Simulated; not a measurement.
# SnRuO3, r2SCAN: a self-consistent calculation at fixed positions

Program: an electronic-structure code (development build), plane waves with its own PAW datasets. The cell is a known structure type with other elements put in, at an estimated volume. It was generated, and needn't be a real material.

## Input

Lengths are in Å, energies in eV and positions fractional. Keys for the starting density, mixing and convergence are left out.

```yaml
crystal:
  lattice:
    - [3.68249, 0.0, 0.0]
    - [0.0, 3.68249, 0.0]
    - [0.0, 0.0, 3.68249]
  atoms:
    - { symbol: Sn, position: [0.0, 0.0, 0.0] }
    - { symbol: Ru, position: [0.5, 0.5, 0.5] }
    - { symbol: O, position: [0.5, 0.0, 0.0] }
    - { symbol: O, position: [0.0, 0.5, 0.0] }
    - { symbol: O, position: [0.0, 0.0, 0.5] }
kpoints:
  mp_grid: { grid: [5, 5, 5], shift: [0.5, 0.5, 0.5] }
magnetization:
  spin_polarized: false
scf:
  occupations: { method: fermi_dirac }
  lower_state_search: "off"
hamiltonian:
  pseudopotentials: { kind: paw }
  xc: r2scan
basis:
  ecutwfc: 500
```

## Result

- Free energy: -13625.9255 eV per cell, -2725.1851 eV per atom (its zero depends on the PAW datasets)
- Energy extrapolated to zero smearing: -13625.8404 eV per cell
- Valence electrons: 48
- k-points at the start of the run: 10
- Spin: not polarised

Electrons near each atom are the smooth valence density's integral over a sphere (radii in Å: Sn 1.40, Ru 1.40, O 0.95). The spheres may overlap, only waves up to 11 Å⁻¹ are summed, and the values aren't ionic charges.

| Atom | Electrons |
|---|---|
| Sn 1 | 14.74 |
| Ru 2 | 14.57 |
| O 3 | 5.96 |
| O 4 | 5.96 |
| O 5 | 5.96 |

Long-wave Fourier components of the smooth valence density, as its integral over the cell times exp(-iG·r), in electrons:

| h k l | d, Å | Re | Im |
|---|---|---|---|
| 0 0 1 | 3.683 | 3.18 | 0.00 |
| 0 1 0 | 3.683 | 3.18 | 0.00 |
| 1 0 0 | 3.683 | 3.18 | 0.00 |
| 0 1 1 | 2.604 | 11.5 | 0.00 |
| 0 1 -1 | 2.604 | 11.5 | 0.00 |
| 1 0 1 | 2.604 | 11.5 | 0.00 |
| 1 0 -1 | 2.604 | 11.5 | 0.00 |
| 1 1 0 | 2.604 | 11.5 | 0.00 |
| 1 -1 0 | 2.604 | 11.5 | 0.00 |
| 1 1 1 | 2.126 | -10.7 | 0.00 |
| 1 1 -1 | 2.126 | -10.7 | 0.00 |
| 1 -1 1 | 2.126 | -10.7 | 0.00 |
| 1 -1 -1 | 2.126 | -10.7 | 0.00 |
| 0 0 2 | 1.841 | 18.2 | 0.00 |

This state isn't known to be the ground state.
